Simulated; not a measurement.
# Hf10Ga6, PBE: a self-consistent calculation at fixed positions

Program: an electronic-structure code (development build), plane waves with its own PAW datasets. The cell is a slab in vacuum. It was generated, and needn't be a real material.

## Input

Lengths are in Å, energies in eV and positions fractional. Keys for the starting density, mixing and convergence are left out.

```yaml
crystal:
  lattice:
    - [7.847969, 0.0, 0.0]
    - [3.924932, -6.810475, 0.0]
    - [0.0, 0.0, 12.71328]
  atoms:
    - { symbol: Hf, position: [0.344909, 0.311203, 0.286037] }
    - { symbol: Hf, position: [0.643187, 0.679789, 0.052863] }
    - { symbol: Hf, position: [0.658276, 0.652148, 0.2782] }
    - { symbol: Hf, position: [0.32491, 0.348818, 0.056929] }
    - { symbol: Ga, position: [0.381159, 0.623179, 0.389614] }
    - { symbol: Ga, position: [0.001595, 0.609788, 0.162935] }
    - { symbol: Ga, position: [0.590889, 0.985591, 0.380157] }
    - { symbol: Ga, position: [0.60368, 0.396155, 0.161869] }
    - { symbol: Ga, position: [0.995617, 0.385603, 0.360184] }
    - { symbol: Ga, position: [0.411018, 0.00367, 0.169241] }
    - { symbol: Hf, position: [0.747733, 0.243459, 0.387199] }
    - { symbol: Hf, position: [0.987458, 0.282649, 0.162483] }
    - { symbol: Hf, position: [0.275588, 0.986913, 0.387582] }
    - { symbol: Hf, position: [0.237234, 0.759409, 0.173737] }
    - { symbol: Hf, position: [0.000664, 0.732611, 0.398437] }
    - { symbol: Hf, position: [0.741917, 0.99526, 0.167205] }
kpoints:
  mp_grid: { grid: [3, 3, 1], shift: [0.0, 0.5, 0.0] }
magnetization:
  spin_polarized: false
scf:
  occupations: { method: fermi_dirac }
  lower_state_search: "off"
hamiltonian:
  pseudopotentials: { kind: paw }
  xc: pbe
basis:
  ecutwfc: 420
```

## Result

- Free energy: -179903.9713 eV per cell, -11243.9982 eV per atom (its zero depends on the PAW datasets)
- Energy extrapolated to zero smearing: -179903.6695 eV per cell
- Valence electrons: 338
- k-points at the start of the run: 5
- Spin: not polarised

Electrons near each atom are the smooth valence density's integral over a sphere (radii in Å: Hf 1.40, Ga 1.40). The spheres may overlap, only waves up to 11 Å⁻¹ are summed, and the values aren't ionic charges.

| Atom | Electrons |
|---|---|
| Hf 1 | 24.11 |
| Hf 2 | 23.89 |
| Hf 3 | 24.15 |
| Hf 4 | 23.89 |
| Ga 5 | 12.36 |
| Ga 6 | 12.46 |
| Ga 7 | 12.48 |
| Ga 8 | 12.44 |
| Ga 9 | 12.48 |
| Ga 10 | 12.50 |
| Hf 11 | 23.78 |
| Hf 12 | 23.95 |
| Hf 13 | 23.99 |
| Hf 14 | 23.84 |
| Hf 15 | 23.78 |
| Hf 16 | 23.92 |

Long-wave Fourier components of the smooth valence density, as its integral over the cell times exp(-iG·r), in electrons:

| h k l | d, Å | Re | Im |
|---|---|---|---|
| 0 0 1 | 12.713 | 8.41 | -240 |
| 0 1 0 | 6.811 | -16.6 | 4.17 |
| 1 1 0 | 6.800 | -20.1 | -2.06 |
| 1 0 0 | 6.800 | -22.4 | -0.77 |
| 0 0 2 | 6.357 | -45.5 | 0.75 |
| 0 1 1 | 6.003 | -24.6 | 6.16 |
| 0 1 -1 | 6.003 | -24.1 | -9.64 |
| 1 1 1 | 5.997 | -23.3 | 11.5 |
| 1 1 -1 | 5.997 | -17.4 | -12.8 |
| 1 0 1 | 5.996 | -18.0 | 14.3 |
| 1 0 -1 | 5.996 | -18.9 | -9.58 |
| 0 1 2 | 4.647 | -1.60 | 17.9 |
| 0 1 -2 | 4.647 | -1.85 | -5.20 |
| 1 1 2 | 4.644 | 5.48 | 12.0 |

This state isn't known to be the ground state.
